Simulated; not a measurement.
# Cu2F8Na4, a composed functional: a self-consistent calculation at fixed positions

Program: an electronic-structure code (development build), plane waves with its own PAW datasets. The cell matches entry 7222943 of the Crystallography Open Database, at 0.962 times its volume per atom.

## Input

Lengths are in Å, energies in eV and positions fractional. Keys for the starting density, mixing and convergence are left out.

```yaml
crystal:
  lattice:
    - [3.22450321, 0.0, 0.0]
    - [0.0, 9.24811603, 0.0]
    - [-0.24063855, 0.0, 5.53376864]
  atoms:
    - { symbol: Cu, position: [0.0, 0.0, 0.0] }
    - { symbol: Cu, position: [0.0, 0.5, 0.5] }
    - { symbol: F, position: [0.5671, 0.45, 0.268] }
    - { symbol: F, position: [0.4329, 0.95, 0.232] }
    - { symbol: F, position: [0.4329, 0.55, 0.732] }
    - { symbol: F, position: [0.5671, 0.05, 0.768] }
    - { symbol: Na, position: [0.5137, 0.1825, 0.423] }
    - { symbol: Na, position: [0.4863, 0.6825, 0.077] }
    - { symbol: Na, position: [0.4863, 0.8175, 0.577] }
    - { symbol: Na, position: [0.5137, 0.3175, 0.923] }
    - { symbol: F, position: [0.0073, 0.1881, 0.1283] }
    - { symbol: F, position: [0.9927, 0.6881, 0.3717] }
    - { symbol: F, position: [0.9927, 0.8119, 0.8717] }
    - { symbol: F, position: [0.0073, 0.3119, 0.6283] }
kpoints:
  mp_grid: { grid: [6, 2, 3], shift: [0.0, 0.0, 0.0] }
magnetization:
  spin_polarized: false
scf:
  occupations: { method: fermi_dirac }
  lower_state_search: "off"
hamiltonian:
  pseudopotentials: { kind: paw }
  xc:
    exchange: { pbe: { weight: 1.0, kappa: 1.067, mu: 0.1508 } }
    correlation: pbesol
basis:
  ecutwfc: 420
```

## Result

- Free energy: -25564.3597 eV per cell, -1826.0257 eV per atom (its zero depends on the PAW datasets)
- Energy extrapolated to zero smearing: -25564.2210 eV per cell
- Valence electrons: 130
- k-points at the start of the run: 20
- Spin: not polarised

Electrons near each atom are the smooth valence density's integral over a sphere (radii in Å: Cu 1.40, F 0.96, Na 1.40). The spheres may overlap, only waves up to 11 Å⁻¹ are summed, and the values aren't ionic charges.

| Atom | Electrons |
|---|---|
| Cu 1 | 19.20 |
| Cu 2 | 19.20 |
| F 3 | 6.71 |
| F 4 | 6.71 |
| F 5 | 6.71 |
| F 6 | 6.71 |
| Na 7 | 8.43 |
| Na 8 | 8.43 |
| Na 9 | 8.43 |
| Na 10 | 8.43 |
| F 11 | 6.73 |
| F 12 | 6.73 |
| F 13 | 6.73 |
| F 14 | 6.73 |

Long-wave Fourier components of the smooth valence density, as its integral over the cell times exp(-iG·r), in electrons:

| h k l | d, Å | Re | Im |
|---|---|---|---|
| 0 1 1 | 4.749 | 31.7 | 0.00 |
| 0 1 -1 | 4.749 | 31.7 | 0.00 |
| 0 2 0 | 4.624 | 15.4 | 0.00 |
| 0 2 1 | 3.548 | -8.03 | 0.00 |
| 0 2 -1 | 3.548 | 8.03 | 0.00 |
| 1 0 0 | 3.221 | 4.26 | 0.00 |
| 1 1 0 | 3.042 | 3.98 | 0.00 |
| 1 -1 0 | 3.042 | -3.98 | 0.00 |
| 0 0 2 | 2.767 | 20.9 | 0.00 |
| 1 1 -1 | 2.713 | 48.1 | 0.00 |
| 1 -1 -1 | 2.713 | 48.1 | 0.00 |
| 0 3 1 | 2.693 | 37.2 | 0.00 |
| 0 3 -1 | 2.693 | 37.2 | 0.00 |
| 0 1 2 | 2.651 | 1.49 | 0.00 |

This state isn't known to be the ground state.
